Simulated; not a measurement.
# Hg2Ca2Ir2, HSE06: a self-consistent calculation at fixed positions

Program: an electronic-structure code (development build), plane waves with its own PAW datasets. The cell is a known structure type with other elements put in, at an estimated volume. It was generated, and needn't be a real material.

## Input

Lengths are in Å, energies in eV and positions fractional. Keys for the starting density, mixing and convergence are left out.

```yaml
crystal:
  lattice:
    - [4.59086128, 0.0, 0.0]
    - [-2.29543064, 3.97580368, 0.0]
    - [0.0, 0.0, 6.8895657]
  atoms:
    - { symbol: Hg, position: [0.3333, 0.6667, 0.25], spin: 0.0 }
    - { symbol: Hg, position: [0.6666, 0.3333, 0.75], spin: 0.0 }
    - { symbol: Ca, position: [0.0, 0.0, 0.0], spin: 0.0 }
    - { symbol: Ca, position: [0.0, 0.0, 0.5], spin: 0.0 }
    - { symbol: Ir, position: [0.3333, 0.6667, 0.75], spin: 1.0 }
    - { symbol: Ir, position: [0.6666, 0.3333, 0.25], spin: 1.0 }
kpoints:
  mp_grid: { grid: [3, 3, 2], shift: [0, 0, 0] }
magnetization:
  spin_polarized: true
scf:
  occupations: { method: cold, width: 0.0156 }
  lower_state_search: full
hamiltonian:
  pseudopotentials: { kind: paw }
  xc: hse06
basis:
  ecutwfc: 420
```

## Result

The hybrid ran on the mesh above. Its free energy and density were then corrected to a 5×5×3 mesh, by adding the change that a PBE run showed between the two meshes.

- Free energy: -55142.6325 eV per cell, -9190.4387 eV per atom (its zero depends on the PAW datasets)
- Valence electrons: 94
- Spin: collinear
- Total spin moment of the cell: about -0.1 μB

Electrons near each atom are the smooth valence density's integral over a sphere (radii in Å: Hg 1.40, Ca 1.40, Ir 1.40). The spheres may overlap, only waves up to 11 Å⁻¹ are summed, and the values aren't ionic charges. The spin moments are the program's own, from other spheres that don't overlap.

| Atom | Electrons | Spin moment, μB |
|---|---|---|
| Hg 1 | 18.81 | 0.04 |
| Hg 2 | 18.82 | -0.04 |
| Ca 3 | 8.49 | 0.00 |
| Ca 4 | 8.49 | 0.00 |
| Ir 5 | 15.99 | -0.40 |
| Ir 6 | 15.99 | 0.35 |

Long-wave Fourier components of the smooth valence density, as its integral over the cell times exp(-iG·r), in electrons:

| h k l | d, Å | Re | Im |
|---|---|---|---|
| 0 1 0 | 3.976 | -13.9 | -0.01 |
| 1 0 0 | 3.976 | -13.9 | 0.00 |
| 1 -1 0 | 3.976 | -13.9 | -0.02 |
| 0 0 2 | 3.445 | -37.8 | 0.00 |
| 0 1 1 | 3.444 | 4.35 | 0.01 |
| 0 1 -1 | 3.444 | -4.35 | -0.01 |
| 1 0 1 | 3.444 | -4.35 | 0.00 |
| 1 0 -1 | 3.444 | 4.35 | 0.00 |
| 1 -1 1 | 3.444 | 4.35 | 0.01 |
| 1 -1 -1 | 3.444 | -4.35 | -0.01 |
| 0 1 2 | 2.603 | 29.2 | 0.00 |
| 0 1 -2 | 2.603 | 29.2 | 0.00 |
| 1 0 2 | 2.603 | 29.2 | 0.01 |
| 1 0 -2 | 2.603 | 29.2 | 0.01 |

This state isn't known to be the ground state.
